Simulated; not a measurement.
# Br2Ru, r2SCAN: a self-consistent calculation at fixed positions

Program: an electronic-structure code (development build), plane waves with its own PAW datasets. The cell is a known structure type with other elements put in, at an estimated volume. It was generated, and needn't be a real material.

## Input

Lengths are in Å, energies in eV and positions fractional. Keys for the starting density, mixing and convergence are left out.

```yaml
crystal:
  lattice:
    - [0.0, 3.25405033, 3.25405033]
    - [3.25405033, 0.0, 3.25405033]
    - [3.25405033, 3.25405033, 0.0]
  atoms:
    - { symbol: Br, position: [0.25, 0.25, 0.25] }
    - { symbol: Br, position: [0.75, 0.75, 0.75] }
    - { symbol: Ru, position: [0.0, 0.0, 0.0] }
kpoints:
  mp_grid: { grid: [5, 5, 5], shift: [0.0, 0.0, 0.0] }
magnetization:
  spin_polarized: false
scf:
  occupations: { method: gaussian, width: 0.05 }
  lower_state_search: "off"
hamiltonian:
  pseudopotentials: { kind: paw }
  xc: r2scan
basis:
  ecutwfc: 500
```

## Result

- Free energy: -11475.0844 eV per cell, -3825.0281 eV per atom (its zero depends on the PAW datasets)
- Energy extrapolated to zero smearing: -11475.0832 eV per cell
- Valence electrons: 30
- k-points at the start of the run: 10
- Spin: not polarised

Electrons near each atom are the smooth valence density's integral over a sphere (radii in Å: Br 1.40, Ru 1.40). The spheres may overlap, only waves up to 11 Å⁻¹ are summed, and the values aren't ionic charges.

| Atom | Electrons |
|---|---|
| Br 1 | 6.07 |
| Br 2 | 6.07 |
| Ru 3 | 14.68 |

Long-wave Fourier components of the smooth valence density, as its integral over the cell times exp(-iG·r), in electrons:

| h k l | d, Å | Re | Im |
|---|---|---|---|
| 0 0 1 | 3.757 | 11.4 | 0.00 |
| 0 1 0 | 3.757 | 11.4 | 0.00 |
| 1 0 0 | 3.757 | 11.4 | 0.00 |
| 1 1 1 | 3.757 | 11.4 | 0.00 |
| 0 1 1 | 3.254 | 3.84 | 0.00 |
| 1 0 1 | 3.254 | 3.84 | 0.00 |
| 1 1 0 | 3.254 | 3.84 | 0.00 |
| 0 1 -1 | 2.301 | 10.0 | 0.00 |
| 1 0 -1 | 2.301 | 10.0 | 0.00 |
| 1 1 2 | 2.301 | 10.0 | 0.00 |
| 1 -1 0 | 2.301 | 10.0 | 0.00 |
| 1 2 1 | 2.301 | 10.0 | 0.00 |
| 2 1 1 | 2.301 | 10.0 | 0.00 |
| 0 1 2 | 1.962 | 5.63 | 0.00 |

This state isn't known to be the ground state.
